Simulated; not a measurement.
# HoC2, PBE: a self-consistent calculation at fixed positions

Program: an electronic-structure code (development build), plane waves with its own PAW datasets. The cell matches entry 1528325 of the Crystallography Open Database, at 0.979 times its volume per atom.

## Input

Lengths are in Å, energies in eV and positions fractional. Keys for the starting density, mixing and convergence are left out.

```yaml
crystal:
  lattice:
    - [0.0, 3.60696, 0.0]
    - [3.60696, 0.0, 0.0]
    - [1.80348, 1.80348, -3.044024]
  atoms:
    - { symbol: Ho, position: [0.0, 0.0, 0.0] }
    - { symbol: C, position: [0.3957, 0.3957, 0.2086] }
    - { symbol: C, position: [0.6043, 0.6043, 0.7914] }
kpoints:
  mp_grid: { grid: [6, 6, 6], shift: [0.0, 0.0, 0.0] }
magnetization:
  spin_polarized: false
scf:
  occupations: { method: fermi_dirac }
  lower_state_search: "off"
hamiltonian:
  pseudopotentials: { kind: paw }
  xc: pbe
basis:
  ecutwfc: 420
```

## Result

- Free energy: -11819.2645 eV per cell, -3939.7548 eV per atom (its zero depends on the PAW datasets)
- Energy extrapolated to zero smearing: -11818.9556 eV per cell
- Valence electrons: 29
- k-points at the start of the run: 30
- Spin: not polarised

Electrons near each atom are the smooth valence density's integral over a sphere (radii in Å: Ho 1.40, C 1.06). The spheres may overlap, only waves up to 11 Å⁻¹ are summed, and the values aren't ionic charges.

| Atom | Electrons |
|---|---|
| Ho 1 | 19.05 |
| C 2 | 4.31 |
| C 3 | 4.31 |

Long-wave Fourier components of the smooth valence density, as its integral over the cell times exp(-iG·r), in electrons:

| h k l | d, Å | Re | Im |
|---|---|---|---|
| 0 1 0 | 3.103 | 10.0 | 0.00 |
| 0 1 1 | 3.103 | 10.0 | 0.00 |
| 1 0 0 | 3.103 | 10.0 | 0.00 |
| 1 0 1 | 3.103 | 10.0 | 0.00 |
| 0 0 1 | 3.044 | 14.7 | 0.00 |
| 1 1 1 | 2.550 | 16.0 | 0.00 |
| 1 -1 0 | 2.550 | 16.0 | 0.00 |
| 1 1 0 | 1.955 | 9.72 | 0.00 |
| 1 1 2 | 1.955 | 9.72 | 0.00 |
| 1 -1 1 | 1.955 | 9.72 | 0.00 |
| 1 -1 -1 | 1.955 | 9.72 | 0.00 |
| 0 2 1 | 1.804 | 10.1 | 0.00 |
| 2 0 1 | 1.804 | 10.1 | 0.00 |
| 0 1 2 | 1.769 | 8.49 | 0.00 |

This state isn't known to be the ground state.
